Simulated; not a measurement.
# Br2B2N2H10, r2SCAN: a self-consistent calculation at fixed positions

Program: an electronic-structure code (development build), plane waves with its own PAW datasets. The cell is a known structure type with other elements put in, then strained and with its atoms displaced. It was generated, and needn't be a real material.

## Input

Lengths are in Å, energies in eV and positions fractional. Keys for the starting density, mixing and convergence are left out.

```yaml
crystal:
  lattice:
    - [3.343395, 2.945404, 0.211557]
    - [3.323223, -2.922577, 0.049148]
    - [-0.322489, -0.227348, -8.711978]
  atoms:
    - { symbol: Br, position: [0.64198, 0.330835, 0.161898] }
    - { symbol: Br, position: [0.353695, 0.651039, 0.639238] }
    - { symbol: B, position: [0.835498, 0.145167, 0.964387] }
    - { symbol: B, position: [0.142582, 0.858864, 0.482334] }
    - { symbol: "N", position: [0.117359, 0.897937, 0.034594] }
    - { symbol: "N", position: [0.890459, 0.125895, 0.54579] }
    - { symbol: H, position: [0.928404, 0.336983, 0.911527] }
    - { symbol: H, position: [0.014444, 0.67593, 0.396144] }
    - { symbol: H, position: [0.686986, 0.034493, 0.911944] }
    - { symbol: H, position: [0.284316, 0.969409, 0.401777] }
    - { symbol: H, position: [0.214716, 0.782334, 0.953295] }
    - { symbol: H, position: [0.797498, 0.191453, 0.456513] }
    - { symbol: H, position: [0.056218, 0.760399, 0.116946] }
    - { symbol: H, position: [0.016834, 0.241425, 0.618122] }
    - { symbol: H, position: [0.259076, 0.997288, 0.10753] }
    - { symbol: H, position: [0.730612, 0.007169, 0.617125] }
kpoints:
  mp_grid: { grid: [4, 4, 2], shift: [0.0, 0.5, 0.0] }
magnetization:
  spin_polarized: false
scf:
  occupations: { method: fermi_dirac, width: 0.0111 }
  lower_state_search: "off"
hamiltonian:
  pseudopotentials: { kind: paw }
  xc: r2scan
basis:
  ecutwfc: 500
```

## Result

- Free energy: -6831.5278 eV per cell, -426.9705 eV per atom (its zero depends on the PAW datasets)
- Energy extrapolated to zero smearing: -6831.5278 eV per cell
- Valence electrons: 40
- k-points at the start of the run: 16
- Spin: not polarised

Electrons near each atom are the smooth valence density's integral over a sphere (radii in Å: Br 1.40, B 1.15, N 1.02, H 0.66). The spheres may overlap, only waves up to 11 Å⁻¹ are summed, and the values aren't ionic charges.

| Atom | Electrons |
|---|---|
| Br 1 | 6.19 |
| Br 2 | 6.42 |
| B 3 | 3.78 |
| B 4 | 3.81 |
| N 5 | 5.66 |
| N 6 | 5.63 |
| H 7 | 0.87 |
| H 8 | 0.77 |
| H 9 | 1.04 |
| H 10 | 0.85 |
| H 11 | 1.04 |
| H 12 | 1.24 |
| H 13 | 0.93 |
| H 14 | 1.01 |
| H 15 | 1.01 |
| H 16 | 0.72 |

Long-wave Fourier components of the smooth valence density, as its integral over the cell times exp(-iG·r), in electrons:

| h k l | d, Å | Re | Im |
|---|---|---|---|
| 0 0 1 | 8.683 | -0.59 | -0.03 |
| 1 0 0 | 4.406 | 5.64 | -0.10 |
| 0 1 0 | 4.390 | 6.63 | -0.76 |
| 0 0 2 | 4.342 | 11.1 | -10.1 |
| 1 0 -1 | 4.081 | -2.18 | 0.86 |
| 0 1 -1 | 3.933 | 3.05 | -1.24 |
| 0 1 1 | 3.902 | -1.50 | -1.14 |
| 1 0 1 | 3.794 | 1.28 | 1.41 |
| 1 1 0 | 3.326 | 18.0 | -0.15 |
| 1 0 -2 | 3.243 | 9.11 | -2.74 |
| 1 1 -1 | 3.188 | -0.64 | 0.44 |
| 0 1 -2 | 3.102 | 8.32 | -0.42 |
| 0 1 2 | 3.071 | 7.68 | 1.38 |
| 1 1 1 | 3.030 | 0.35 | 0.59 |

This state isn't known to be the ground state.
